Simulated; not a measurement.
# Ni2SnV, PBE: a self-consistent calculation at fixed positions

Program: an electronic-structure code (development build), plane waves with its own PAW datasets. The cell is a known structure type with other elements put in, at an estimated volume. It was generated, and needn't be a real material.

## Input

Lengths are in Å, energies in eV and positions fractional. Keys for the starting density, mixing and convergence are left out.

```yaml
crystal:
  lattice:
    - [0.0, 3.040032, 3.040032]
    - [3.040032, 0.0, 3.040032]
    - [3.040032, 3.040032, 0.0]
  atoms:
    - { symbol: Ni, position: [0.25, 0.25, 0.25] }
    - { symbol: Ni, position: [0.75, 0.75, 0.75] }
    - { symbol: Sn, position: [0.0, 0.0, 0.0] }
    - { symbol: V, position: [0.5, 0.5, 0.5] }
kpoints:
  mp_grid: { grid: [5, 5, 5], shift: [0.0, 0.0, 0.0] }
magnetization:
  spin_polarized: false
scf:
  occupations: { method: fermi_dirac }
  lower_state_search: "off"
hamiltonian:
  pseudopotentials: { kind: paw }
  xc: pbe
basis:
  ecutwfc: 420
```

## Result

- Free energy: -20616.5380 eV per cell, -5154.1345 eV per atom (its zero depends on the PAW datasets)
- Energy extrapolated to zero smearing: -20616.4532 eV per cell
- Valence electrons: 63
- k-points at the start of the run: 10
- Spin: not polarised

Electrons near each atom are the smooth valence density's integral over a sphere (radii in Å: Ni 1.38, Sn 1.40, V 1.40). The spheres may overlap, only waves up to 11 Å⁻¹ are summed, and the values aren't ionic charges.

| Atom | Electrons |
|---|---|
| Ni 1 | 17.80 |
| Ni 2 | 17.80 |
| Sn 3 | 12.61 |
| V 4 | 12.20 |

Long-wave Fourier components of the smooth valence density, as its integral over the cell times exp(-iG·r), in electrons:

| h k l | d, Å | Re | Im |
|---|---|---|---|
| 0 1 1 | 3.040 | -10.8 | 0.00 |
| 1 0 1 | 3.040 | -10.8 | 0.00 |
| 1 1 0 | 3.040 | -10.8 | 0.00 |
| 0 1 -1 | 2.150 | 34.0 | 0.00 |
| 1 0 -1 | 2.150 | 34.0 | 0.00 |
| 1 1 2 | 2.150 | 34.0 | 0.00 |
| 1 2 1 | 2.150 | 34.0 | 0.00 |
| 1 -1 0 | 2.150 | 34.0 | 0.00 |
| 2 1 1 | 2.150 | 34.0 | 0.00 |
| 0 1 2 | 1.833 | -0.48 | 0.00 |
| 0 2 1 | 1.833 | -0.48 | 0.00 |
| 1 0 2 | 1.833 | -0.48 | 0.00 |
| 1 1 -1 | 1.833 | -0.48 | 0.00 |
| 1 2 0 | 1.833 | -0.48 | 0.00 |

This state isn't known to be the ground state.
